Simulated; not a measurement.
# Te6Rb2Hf2Ag2, LDA: a self-consistent calculation at fixed positions

Program: an electronic-structure code (development build), plane waves with its own PAW datasets. The cell is a known structure type with other elements put in, at an estimated volume, with no exact symmetry. It was generated, and needn't be a real material.

## Input

Lengths are in Å, energies in eV and positions fractional. Keys for the starting density, mixing and convergence are left out.

```yaml
crystal:
  lattice:
    - [9.20284869, -0.00929732, -0.12617379]
    - [-0.00435694, 4.12966093, 0.11241705]
    - [-4.21332256, 0.27378732, 10.65528458]
  atoms:
    - { symbol: Te, position: [0.103554, 0.714062, 0.85789] }
    - { symbol: Te, position: [0.88956, 0.270158, 0.131185] }
    - { symbol: Rb, position: [0.742613, 0.231178, 0.70191] }
    - { symbol: Rb, position: [0.268803, 0.754869, 0.284214] }
    - { symbol: Te, position: [0.44962, 0.225823, 0.121212] }
    - { symbol: Te, position: [0.553152, 0.735743, 0.885467] }
    - { symbol: Hf, position: [0.72199, 0.756568, 0.172219] }
    - { symbol: Hf, position: [0.285012, 0.249394, 0.834625] }
    - { symbol: Te, position: [0.722392, 0.739449, 0.425009] }
    - { symbol: Te, position: [0.283656, 0.187704, 0.577162] }
    - { symbol: Ag, position: [0.08212, 0.719952, 0.59962] }
    - { symbol: Ag, position: [0.93251, 0.225182, 0.400493] }
kpoints:
  mp_grid: { grid: [2, 4, 2], shift: [0.0, 0.5, 0.0] }
magnetization:
  spin_polarized: false
scf:
  occupations: { method: methfessel_paxton, width: 0.0544 }
hamiltonian:
  pseudopotentials: { kind: paw }
  xc: lda
basis:
  ecutwfc: 420
```

## Result

- Free energy: -93182.3027 eV per cell, -7765.1919 eV per atom (its zero depends on the PAW datasets)
- Energy extrapolated to zero smearing: -93182.3027 eV per cell
- Valence electrons: 204
- k-points at the start of the run: 8
- Spin: not polarised

Electrons near each atom are the smooth valence density's integral over a sphere (radii in Å: Te 1.40, Rb 1.40, Hf 1.40, Ag 1.40). The spheres may overlap, only waves up to 11 Å⁻¹ are summed, and the values aren't ionic charges.

| Atom | Electrons |
|---|---|
| Te 1 | 14.28 |
| Te 2 | 14.26 |
| Rb 3 | 7.44 |
| Rb 4 | 7.44 |
| Te 5 | 14.15 |
| Te 6 | 14.14 |
| Hf 7 | 23.87 |
| Hf 8 | 23.86 |
| Te 9 | 14.13 |
| Te 10 | 14.12 |
| Ag 11 | 18.03 |
| Ag 12 | 17.99 |

Long-wave Fourier components of the smooth valence density, as its integral over the cell times exp(-iG·r), in electrons:

| h k l | d, Å | Re | Im |
|---|---|---|---|
| 0 0 1 | 10.585 | 5.80 | -0.30 |
| 1 0 0 | 8.511 | 10.4 | -0.36 |
| 1 0 -1 | 8.368 | -87.8 | 0.32 |
| 1 0 1 | 5.663 | 24.6 | 0.90 |
| 1 0 -2 | 5.538 | -9.72 | -0.04 |
| 0 0 2 | 5.293 | -10.7 | -0.58 |
| 2 0 -1 | 4.601 | -18.9 | 1.82 |
| 2 0 0 | 4.255 | -29.4 | 1.60 |
| 2 0 -2 | 4.184 | 16.2 | -3.59 |
| 0 1 0 | 4.125 | 1.59 | 0.69 |
| 0 1 1 | 3.914 | 1.39 | -5.01 |
| 1 0 2 | 3.881 | 20.5 | 0.27 |
| 1 0 -3 | 3.813 | -28.5 | 4.77 |
| 0 1 -1 | 3.777 | -10.5 | 2.23 |

This state isn't known to be the ground state.
